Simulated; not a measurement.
# Re2In4Au8, LDA: a self-consistent calculation at fixed positions

Program: an electronic-structure code (development build), plane waves with its own PAW datasets. The cell is a known structure type with other elements put in, at an estimated volume. It was generated, and needn't be a real material.

## Input

Lengths are in Å, energies in eV and positions fractional. Keys for the starting density, mixing and convergence are left out.

```yaml
crystal:
  lattice:
    - [0.0, 5.19275659, 5.19275659]
    - [5.19275659, 0.0, 5.19275659]
    - [5.19275659, 5.19275659, 0.0]
  atoms:
    - { symbol: Re, position: [0.0, 0.0, 0.0] }
    - { symbol: Re, position: [0.25, 0.25, 0.25] }
    - { symbol: In, position: [0.625, 0.625, 0.625] }
    - { symbol: In, position: [0.125, 0.625, 0.625] }
    - { symbol: In, position: [0.625, 0.625, 0.125] }
    - { symbol: In, position: [0.625, 0.125, 0.625] }
    - { symbol: Au, position: [0.384, 0.384, 0.384] }
    - { symbol: Au, position: [0.402, 0.866, 0.866] }
    - { symbol: Au, position: [0.384, 0.384, 0.848] }
    - { symbol: Au, position: [0.866, 0.402, 0.866] }
    - { symbol: Au, position: [0.848, 0.384, 0.384] }
    - { symbol: Au, position: [0.866, 0.866, 0.866] }
    - { symbol: Au, position: [0.384, 0.848, 0.384] }
    - { symbol: Au, position: [0.866, 0.866, 0.402] }
kpoints:
  mp_grid: { grid: [3, 3, 3], shift: [0.0, 0.0, 0.0] }
magnetization:
  spin_polarized: false
scf:
  occupations: { method: fermi_dirac }
  lower_state_search: "off"
hamiltonian:
  pseudopotentials: { kind: paw }
  xc: lda
basis:
  ecutwfc: 420
```

## Result

- Free energy: -145948.9376 eV per cell, -10424.9241 eV per atom (its zero depends on the PAW datasets)
- Energy extrapolated to zero smearing: -145948.8372 eV per cell
- Valence electrons: 234
- k-points at the start of the run: 4
- Spin: not polarised

Electrons near each atom are the smooth valence density's integral over a sphere (radii in Å: Re 1.40, In 1.40, Au 1.40). The spheres may overlap, only waves up to 11 Å⁻¹ are summed, and the values aren't ionic charges.

| Atom | Electrons |
|---|---|
| Re 1 | 13.88 |
| Re 2 | 13.88 |
| In 3 | 12.16 |
| In 4 | 12.16 |
| In 5 | 12.16 |
| In 6 | 12.16 |
| Au 7 | 18.21 |
| Au 8 | 18.21 |
| Au 9 | 18.21 |
| Au 10 | 18.21 |
| Au 11 | 18.21 |
| Au 12 | 18.21 |
| Au 13 | 18.21 |
| Au 14 | 18.21 |

Long-wave Fourier components of the smooth valence density, as its integral over the cell times exp(-iG·r), in electrons:

| h k l | d, Å | Re | Im |
|---|---|---|---|
| 0 1 0 | 5.996 | -10.8 | 10.8 |
| 1 0 0 | 5.996 | -10.8 | 10.8 |
| 1 1 1 | 5.996 | -10.8 | -10.8 |
| 0 0 1 | 5.996 | -10.8 | 10.8 |
| 0 1 -1 | 3.672 | 20.9 | 0.00 |
| 1 0 -1 | 3.672 | 20.9 | 0.00 |
| 1 1 2 | 3.672 | 20.9 | 0.00 |
| 1 2 1 | 3.672 | 20.9 | 0.00 |
| 1 -1 0 | 3.672 | 20.9 | 0.00 |
| 2 1 1 | 3.672 | 20.9 | 0.00 |
| 0 1 2 | 3.131 | 17.6 | 17.6 |
| 0 2 1 | 3.131 | 17.6 | 17.6 |
| 1 0 2 | 3.131 | 17.6 | 17.6 |
| 1 1 -1 | 3.131 | 17.6 | -17.6 |

This state isn't known to be the ground state.
